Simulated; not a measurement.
# Na2Nb2Hg6, PBE: a self-consistent calculation at fixed positions

Program: an electronic-structure code (development build), plane waves with its own PAW datasets. The cell is a known structure type with other elements put in, then strained and with its atoms displaced. It was generated, and needn't be a real material.

## Input

Lengths are in Å, energies in eV and positions fractional. Keys for the starting density, mixing and convergence are left out.

```yaml
crystal:
  lattice:
    - [3.310365, 5.748605, -0.002054]
    - [-3.301581, 5.743533, -0.010653]
    - [0.00546, -3.837868, 6.469068]
  atoms:
    - { symbol: Na, position: [0.366659, 0.344182, 0.074262] }
    - { symbol: Na, position: [0.637279, 0.638158, 0.931114] }
    - { symbol: Nb, position: [0.14133, 0.14936, 0.436639] }
    - { symbol: Nb, position: [0.850802, 0.844559, 0.548163] }
    - { symbol: Hg, position: [0.559614, 0.976588, 0.725454] }
    - { symbol: Hg, position: [0.189898, 0.544268, 0.708014] }
    - { symbol: Hg, position: [0.975243, 0.192118, 0.707842] }
    - { symbol: Hg, position: [0.452413, 0.011202, 0.286139] }
    - { symbol: Hg, position: [0.806221, 0.454753, 0.286144] }
    - { symbol: Hg, position: [0.017145, 0.81617, 0.28469] }
kpoints:
  mp_grid: { grid: [3, 4, 3], shift: [0.0, 0.5, 0.0] }
magnetization:
  spin_polarized: false
scf:
  occupations: { method: fermi_dirac, width: 0.1439 }
  lower_state_search: "off"
hamiltonian:
  pseudopotentials: { kind: paw }
  xc: pbe
basis:
  ecutwfc: 420
```

## Result

- Free energy: -94947.5559 eV per cell, -9494.7556 eV per atom (its zero depends on the PAW datasets)
- Energy extrapolated to zero smearing: -94947.3302 eV per cell
- Valence electrons: 164
- k-points at the start of the run: 18
- Spin: not polarised

Electrons near each atom are the smooth valence density's integral over a sphere (radii in Å: Na 1.40, Nb 1.40, Hg 1.40). The spheres may overlap, only waves up to 11 Å⁻¹ are summed, and the values aren't ionic charges.

| Atom | Electrons |
|---|---|
| Na 1 | 8.33 |
| Na 2 | 8.35 |
| Nb 3 | 12.03 |
| Nb 4 | 12.01 |
| Hg 5 | 18.80 |
| Hg 6 | 18.87 |
| Hg 7 | 18.83 |
| Hg 8 | 18.90 |
| Hg 9 | 18.92 |
| Hg 10 | 18.89 |

Long-wave Fourier components of the smooth valence density, as its integral over the cell times exp(-iG·r), in electrons:

| h k l | d, Å | Re | Im |
|---|---|---|---|
| 0 0 1 | 6.465 | -30.1 | -1.36 |
| 1 1 -1 | 5.513 | 18.0 | 0.62 |
| 1 0 0 | 5.501 | 16.3 | 2.64 |
| 0 1 0 | 5.488 | 16.7 | 0.57 |
| 0 1 -1 | 4.939 | -26.9 | 1.09 |
| 1 1 0 | 4.939 | -27.5 | -0.49 |
| 1 0 -1 | 4.934 | -29.9 | 0.30 |
| 1 1 -2 | 3.710 | -15.5 | 1.79 |
| 1 0 1 | 3.705 | -18.1 | -0.09 |
| 0 1 1 | 3.695 | -12.4 | -1.50 |
| 2 1 -1 | 3.317 | -8.89 | 1.08 |
| 1 2 -1 | 3.312 | -4.08 | 3.31 |
| 1 -1 0 | 3.306 | -4.80 | 1.20 |
| 0 0 2 | 3.232 | -51.5 | 0.61 |

This state isn't known to be the ground state.
